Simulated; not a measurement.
# Y2Gd2As2, LDA: a self-consistent calculation at fixed positions

Program: an electronic-structure code (development build), plane waves with its own PAW datasets. The cell is a known structure type with other elements put in, at an estimated volume. It was generated, and needn't be a real material.

## Input

Lengths are in Å, energies in eV and positions fractional. Keys for the starting density, mixing and convergence are left out.

```yaml
crystal:
  lattice:
    - [4.871242, 0.0, 0.0]
    - [0.0, 4.871242, 0.0]
    - [0.0, 0.0, 7.863167]
  atoms:
    - { symbol: "Y", position: [0.0, 0.0, 0.0] }
    - { symbol: "Y", position: [0.5, 0.5, 0.0] }
    - { symbol: Gd, position: [0.5, 0.0, 0.6539] }
    - { symbol: Gd, position: [0.0, 0.5, 0.3461] }
    - { symbol: As, position: [0.5, 0.0, 0.2234] }
    - { symbol: As, position: [0.0, 0.5, 0.7766] }
kpoints:
  mp_grid: { grid: [4, 4, 3], shift: [0.0, 0.0, 0.0] }
magnetization:
  spin_polarized: false
scf:
  occupations: { method: tetrahedron }
  lower_state_search: "off"
hamiltonian:
  pseudopotentials: { kind: paw }
  xc: lda
basis:
  ecutwfc: 420
```

## Result

- Free energy: -35281.3736 eV per cell, -5880.2289 eV per atom (its zero depends on the PAW datasets)
- Valence electrons: 88
- k-points at the start of the run: 12
- Spin: not polarised

Electrons near each atom are the smooth valence density's integral over a sphere (radii in Å: Y 1.40, Gd 1.40, As 1.40). The spheres may overlap, only waves up to 11 Å⁻¹ are summed, and the values aren't ionic charges.

| Atom | Electrons |
|---|---|
| Y 1 | 8.95 |
| Y 2 | 8.95 |
| Gd 3 | 15.77 |
| Gd 4 | 15.77 |
| As 5 | 14.00 |
| As 6 | 14.00 |

Long-wave Fourier components of the smooth valence density, as its integral over the cell times exp(-iG·r), in electrons:

| h k l | d, Å | Re | Im |
|---|---|---|---|
| 0 0 1 | 7.863 | 5.53 | 0.00 |
| 0 1 1 | 4.141 | 0.00 | -2.08 |
| 0 1 -1 | 4.141 | 0.00 | 2.08 |
| 1 0 1 | 4.141 | 0.00 | 2.08 |
| 1 0 -1 | 4.141 | 0.00 | -2.08 |
| 0 0 2 | 3.932 | -17.6 | 0.00 |
| 1 1 0 | 3.445 | -33.4 | 0.00 |
| 1 -1 0 | 3.445 | -33.4 | 0.00 |
| 1 1 1 | 3.155 | 20.0 | 0.00 |
| 1 1 -1 | 3.155 | 20.0 | 0.00 |
| 1 -1 1 | 3.155 | 20.0 | 0.00 |
| 1 -1 -1 | 3.155 | 20.0 | 0.00 |
| 0 1 2 | 3.059 | 0.00 | -26.6 |
| 0 1 -2 | 3.059 | 0.00 | 26.6 |

This state isn't known to be the ground state.
